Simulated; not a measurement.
# N4Li4H8, r2SCAN: a self-consistent calculation at fixed positions

Program: an electronic-structure code (development build), plane waves with its own PAW datasets. The cell is disordered. It was generated, and needn't be a real material.

## Input

Lengths are in Å, energies in eV and positions fractional. Keys for the starting density, mixing and convergence are left out.

```yaml
crystal:
  lattice:
    - [4.791674, -0.229464, 0.039557]
    - [-0.579767, 4.460845, -0.769983]
    - [0.647595, 0.833242, 6.328607]
  atoms:
    - { symbol: "N", position: [0.07444, 0.496706, 0.744972] }
    - { symbol: "N", position: [0.281941, 0.598805, 0.991694] }
    - { symbol: "N", position: [0.165404, 0.964283, 0.414872] }
    - { symbol: "N", position: [0.393042, 0.081713, 0.148238] }
    - { symbol: Li, position: [0.205435, 0.022108, 0.809548] }
    - { symbol: Li, position: [0.714988, 0.623432, 0.152434] }
    - { symbol: H, position: [0.680997, 0.158904, 0.96167] }
    - { symbol: H, position: [0.728514, 0.402783, 0.809778] }
    - { symbol: H, position: [0.108538, 0.587705, 0.252286] }
    - { symbol: H, position: [0.048632, 0.33976, 0.119111] }
    - { symbol: H, position: [0.49109, 0.343949, 0.941298] }
    - { symbol: H, position: [0.341704, 0.688898, 0.358801] }
    - { symbol: H, position: [0.556065, 0.874013, 0.962723] }
    - { symbol: H, position: [0.236697, 0.303465, 0.555711] }
    - { symbol: Li, position: [0.685259, 0.777417, 0.658071] }
    - { symbol: Li, position: [0.835108, 0.285515, 0.449035] }
kpoints:
  mp_grid: { grid: [4, 4, 3], shift: [0.5, 0.0, 0.5] }
magnetization:
  spin_polarized: false
scf:
  occupations: { method: fermi_dirac }
  lower_state_search: "off"
hamiltonian:
  pseudopotentials: { kind: paw }
  xc: r2scan
basis:
  ecutwfc: 500
```

## Result

- Free energy: -2470.1992 eV per cell, -154.3875 eV per atom (its zero depends on the PAW datasets)
- Energy extrapolated to zero smearing: -2470.1382 eV per cell
- Valence electrons: 40
- k-points at the start of the run: 24
- Spin: not polarised

Electrons near each atom are the smooth valence density's integral over a sphere (radii in Å: N 1.02, Li 1.40, H 0.66). The spheres may overlap, only waves up to 11 Å⁻¹ are summed, and the values aren't ionic charges.

| Atom | Electrons |
|---|---|
| N 1 | 4.46 |
| N 2 | 4.44 |
| N 3 | 4.40 |
| N 4 | 4.39 |
| Li 5 | 2.65 |
| Li 6 | 2.58 |
| H 7 | 0.54 |
| H 8 | 0.56 |
| H 9 | 0.53 |
| H 10 | 0.52 |
| H 11 | 0.55 |
| H 12 | 0.51 |
| H 13 | 0.58 |
| H 14 | 0.50 |
| Li 15 | 2.47 |
| Li 16 | 2.55 |

Long-wave Fourier components of the smooth valence density, as the integral over the cell of the density times exp(-iG·r), in electrons:

| h k l | d, Å | Re | Im |
|---|---|---|---|
| 0 0 1 | 6.378 | 4.00 | 0.05 |
| 1 0 0 | 4.702 | 1.34 | -9.02 |
| 0 1 0 | 4.491 | -1.10 | 0.99 |
| 1 0 1 | 3.969 | -7.17 | 1.16 |
| 0 1 -1 | 3.734 | -2.88 | 5.45 |
| 1 0 -1 | 3.623 | -5.18 | -5.80 |
| 0 1 1 | 3.613 | -4.36 | -3.82 |
| 1 -1 0 | 3.566 | -4.45 | -2.01 |
| 1 -1 1 | 3.254 | -6.71 | 1.16 |
| 0 0 2 | 3.189 | 0.18 | -0.14 |
| 1 1 0 | 3.002 | -2.89 | -3.71 |
| 1 -1 -1 | 2.988 | 2.42 | 1.88 |
| 1 0 2 | 2.764 | 0.57 | 2.43 |
| 1 1 1 | 2.756 | -4.07 | 1.77 |

This state isn't known to be the ground state.
